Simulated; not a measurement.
# LaCo2As2O8, r2SCAN: a self-consistent calculation at fixed positions

Program: an electronic-structure code (development build), plane waves with its own PAW datasets. The cell is a known structure type with other elements put in, at an estimated volume. It was generated, and needn't be a real material.

## Input

Lengths are in Å, energies in eV and positions fractional. Keys for the starting density, mixing and convergence are left out.

```yaml
crystal:
  lattice:
    - [5.015242, 0.0, 0.0]
    - [-2.507621, 4.343327, 0.0]
    - [0.0, -2.895548, 7.843219]
  atoms:
    - { symbol: La, position: [0.0, 0.0, 0.0] }
    - { symbol: Co, position: [0.17014, 0.34028, 0.51042] }
    - { symbol: Co, position: [0.82986, 0.65972, 0.48958] }
    - { symbol: As, position: [0.42524, 0.85058, 0.27582] }
    - { symbol: As, position: [0.57476, 0.14942, 0.72418] }
    - { symbol: O, position: [0.35475, 0.7096, 0.06435] }
    - { symbol: O, position: [0.64525, 0.2904, 0.93565] }
    - { symbol: O, position: [0.13106, 0.56702, 0.34428] }
    - { symbol: O, position: [0.77726, 0.90832, 0.34428] }
    - { symbol: O, position: [0.43596, 0.21322, 0.34428] }
    - { symbol: O, position: [0.86894, 0.43298, 0.65572] }
    - { symbol: O, position: [0.22274, 0.09168, 0.65572] }
    - { symbol: O, position: [0.56404, 0.78678, 0.65572] }
kpoints:
  mp_grid: { grid: [4, 5, 3], shift: [0.0, 0.5, 0.5] }
magnetization:
  spin_polarized: false
scf:
  occupations: { method: fermi_dirac }
  lower_state_search: "off"
hamiltonian:
  pseudopotentials: { kind: paw }
  xc: r2scan
basis:
  ecutwfc: 500
```

## Result

- Free energy: -30802.9215 eV per cell, -2369.4555 eV per atom (its zero depends on the PAW datasets)
- Energy extrapolated to zero smearing: -30802.7273 eV per cell
- Valence electrons: 123
- k-points at the start of the run: 31
- Spin: not polarised

Electrons near each atom are the smooth valence density's integral over a sphere (radii in Å: La 1.40, Co 1.39, As 1.40, O 0.95). The spheres may overlap, only waves up to 11 Å⁻¹ are summed, and the values aren't ionic charges.

| Atom | Electrons |
|---|---|
| La 1 | 7.91 |
| Co 2 | 16.61 |
| Co 3 | 16.61 |
| As 4 | 16.80 |
| As 5 | 16.80 |
| O 6 | 5.80 |
| O 7 | 5.80 |
| O 8 | 5.79 |
| O 9 | 5.79 |
| O 10 | 5.79 |
| O 11 | 5.79 |
| O 12 | 5.79 |
| O 13 | 5.79 |

Long-wave Fourier components of the smooth valence density, as its integral over the cell times exp(-iG·r), in electrons:

| h k l | d, Å | Re | Im |
|---|---|---|---|
| 0 0 1 | 7.843 | -36.3 | 0.00 |
| 1 0 0 | 4.271 | -8.12 | 0.00 |
| 1 -1 0 | 4.271 | -8.14 | 0.00 |
| 0 1 -1 | 4.271 | -8.12 | 0.00 |
| 0 1 0 | 4.074 | 3.12 | 0.00 |
| 1 0 -1 | 4.074 | 3.12 | 0.00 |
| 1 -1 1 | 4.074 | 3.10 | 0.00 |
| 0 0 2 | 3.922 | 7.47 | 0.00 |
| 1 0 1 | 3.494 | -22.2 | 0.00 |
| 1 -1 -1 | 3.494 | -22.2 | 0.00 |
| 0 1 -2 | 3.494 | -22.2 | 0.00 |
| 0 1 1 | 3.192 | 34.3 | 0.00 |
| 1 0 -2 | 3.192 | 34.3 | 0.00 |
| 1 -1 2 | 3.192 | 34.3 | 0.00 |

This state isn't known to be the ground state.
